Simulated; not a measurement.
# In2Ge4Nd4, PBE +U: a self-consistent calculation at fixed positions

Program: an electronic-structure code (development build), plane waves with its own PAW datasets. The cell is a known structure type with other elements put in, at an estimated volume. It was generated, and needn't be a real material.

## Input

Lengths are in Å, energies in eV and positions fractional. Keys for the starting density, mixing and convergence are left out.

```yaml
crystal:
  lattice:
    - [7.524059, 0.0, 0.0]
    - [0.0, 7.524059, 0.0]
    - [0.0, 0.0, 4.342317]
  atoms:
    - { symbol: In, position: [0.0, 0.0, 0.0] }
    - { symbol: In, position: [0.5, 0.5, 0.0] }
    - { symbol: Ge, position: [0.38147, 0.88147, 0.0] }
    - { symbol: Ge, position: [0.11853, 0.38147, 0.0] }
    - { symbol: Ge, position: [0.61853, 0.11853, 0.0] }
    - { symbol: Ge, position: [0.88147, 0.61853, 0.0] }
    - { symbol: Nd, position: [0.17917, 0.67917, 0.5] }
    - { symbol: Nd, position: [0.32083, 0.17917, 0.5] }
    - { symbol: Nd, position: [0.82083, 0.32083, 0.5] }
    - { symbol: Nd, position: [0.67917, 0.82083, 0.5] }
kpoints:
  mp_grid: { grid: [3, 3, 4], shift: [0.0, 0.0, 0.5] }
magnetization:
  spin_polarized: false
scf:
  occupations: { method: fermi_dirac }
hamiltonian:
  pseudopotentials: { kind: paw }
  xc: pbe
  hubbard:
    projectors: all-electron-ortho-atomic
    sites: [{ species: In, l: d, u_eff: 5.25 }]
basis:
  ecutwfc: 420
```

## Result

- Free energy: -57700.2905 eV per cell, -5770.0291 eV per atom (its zero depends on the PAW datasets)
- Energy extrapolated to zero smearing: -57699.0673 eV per cell
- Valence electrons: 138
- k-points at the start of the run: 6
- Spin: not polarised

Electrons near each atom are the smooth valence density's integral over a sphere (radii in Å: In 1.40, Ge 1.40, Nd 1.40). The spheres may overlap, only waves up to 11 Å⁻¹ are summed, and the values aren't ionic charges.

| Atom | Electrons |
|---|---|
| In 1 | 11.47 |
| In 2 | 11.47 |
| Ge 3 | 13.05 |
| Ge 4 | 13.05 |
| Ge 5 | 13.05 |
| Ge 6 | 13.05 |
| Nd 7 | 11.55 |
| Nd 8 | 11.55 |
| Nd 9 | 11.55 |
| Nd 10 | 11.55 |

Eigenvalues of the Hubbard occupation matrices (for one spin):

- In 1 4d: 1.00 1.00 1.00 1.00 1.00
- In 2 4d: 1.00 1.00 1.00 1.00 1.00

Long-wave Fourier components of the smooth valence density, as its integral over the cell times exp(-iG·r), in electrons:

| h k l | d, Å | Re | Im |
|---|---|---|---|
| 1 1 0 | 5.320 | -13.0 | 0.00 |
| 1 -1 0 | 5.320 | -13.0 | 0.00 |
| 0 0 1 | 4.342 | 28.0 | 0.00 |
| 0 2 0 | 3.762 | 0.56 | 0.00 |
| 2 0 0 | 3.762 | 0.56 | 0.00 |
| 1 2 0 | 3.365 | 7.11 | 0.00 |
| 1 -2 0 | 3.365 | -7.11 | 0.00 |
| 2 1 0 | 3.365 | -7.11 | 0.00 |
| 2 -1 0 | 3.365 | 7.11 | 0.00 |
| 1 1 1 | 3.364 | -0.14 | 0.00 |
| 1 1 -1 | 3.364 | -0.14 | 0.00 |
| 1 -1 1 | 3.364 | -0.14 | 0.00 |
| 1 -1 -1 | 3.364 | -0.14 | 0.00 |
| 0 2 1 | 2.843 | 32.6 | 0.00 |

This state isn't known to be the ground state.
